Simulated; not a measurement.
# TbPd3, PBE: a self-consistent calculation at fixed positions

Program: an electronic-structure code (development build), plane waves with its own PAW datasets. The cell matches entry 1537929 of the Crystallography Open Database, at 0.994 times its volume per atom.

## Input

Lengths are in Å, energies in eV and positions fractional. Keys for the starting density, mixing and convergence are left out.

```yaml
crystal:
  lattice:
    - [4.06637631, 0.0, 0.0]
    - [0.0, 4.06637631, 0.0]
    - [0.0, 0.0, 4.06637631]
  atoms:
    - { symbol: Tb, position: [0.0, 0.0, 0.0] }
    - { symbol: Pd, position: [0.0, 0.5, 0.5] }
    - { symbol: Pd, position: [0.5, 0.0, 0.5] }
    - { symbol: Pd, position: [0.5, 0.5, 0.0] }
kpoints:
  mp_grid: { grid: [5, 5, 5], shift: [0.0, 0.0, 0.0] }
magnetization:
  spin_polarized: true
scf:
  occupations: { method: fermi_dirac }
hamiltonian:
  pseudopotentials: { kind: paw }
  xc: pbe
basis:
  ecutwfc: 420
```

## Result

- Free energy: -30865.6420 eV per cell, -7716.4105 eV per atom (its zero depends on the PAW datasets)
- Energy extrapolated to zero smearing: -30865.5328 eV per cell
- Valence electrons: 73
- k-points at the start of the run: 63 (the crystal's symmetry wasn't imposed)
- Spin: collinear
- Total spin moment of the cell: about 6.3 μB

Electrons near each atom are the smooth valence density's integral over a sphere (radii in Å: Tb 1.40, Pd 1.40). The spheres may overlap, only waves up to 11 Å⁻¹ are summed, and the values aren't ionic charges. The spin moments are the program's own, from other spheres that don't overlap.

| Atom | Electrons | Spin moment, μB |
|---|---|---|
| Tb 1 | 16.96 | 6.02 |
| Pd 2 | 17.39 | 0.07 |
| Pd 3 | 17.39 | 0.07 |
| Pd 4 | 17.39 | 0.07 |

Long-wave Fourier components of the smooth valence density, as its integral over the cell times exp(-iG·r), in electrons:

| h k l | d, Å | Re | Im |
|---|---|---|---|
| 0 0 1 | 4.066 | -0.10 | 0.00 |
| 0 1 0 | 4.066 | -0.10 | 0.00 |
| 1 0 0 | 4.066 | -0.10 | 0.00 |
| 0 1 1 | 2.875 | -0.15 | 0.00 |
| 0 1 -1 | 2.875 | -0.15 | 0.00 |
| 1 0 1 | 2.875 | -0.15 | 0.00 |
| 1 0 -1 | 2.875 | -0.15 | 0.00 |
| 1 1 0 | 2.875 | -0.15 | 0.00 |
| 1 -1 0 | 2.875 | -0.15 | 0.00 |
| 1 1 1 | 2.348 | 36.6 | 0.00 |
| 1 1 -1 | 2.348 | 36.6 | 0.00 |
| 1 -1 1 | 2.348 | 36.6 | 0.00 |
| 1 -1 -1 | 2.348 | 36.6 | 0.00 |
| 0 0 2 | 2.033 | 30.4 | 0.00 |

This state isn't known to be the ground state. An open f shell has many self-consistent states, and a run often ends in a higher one.
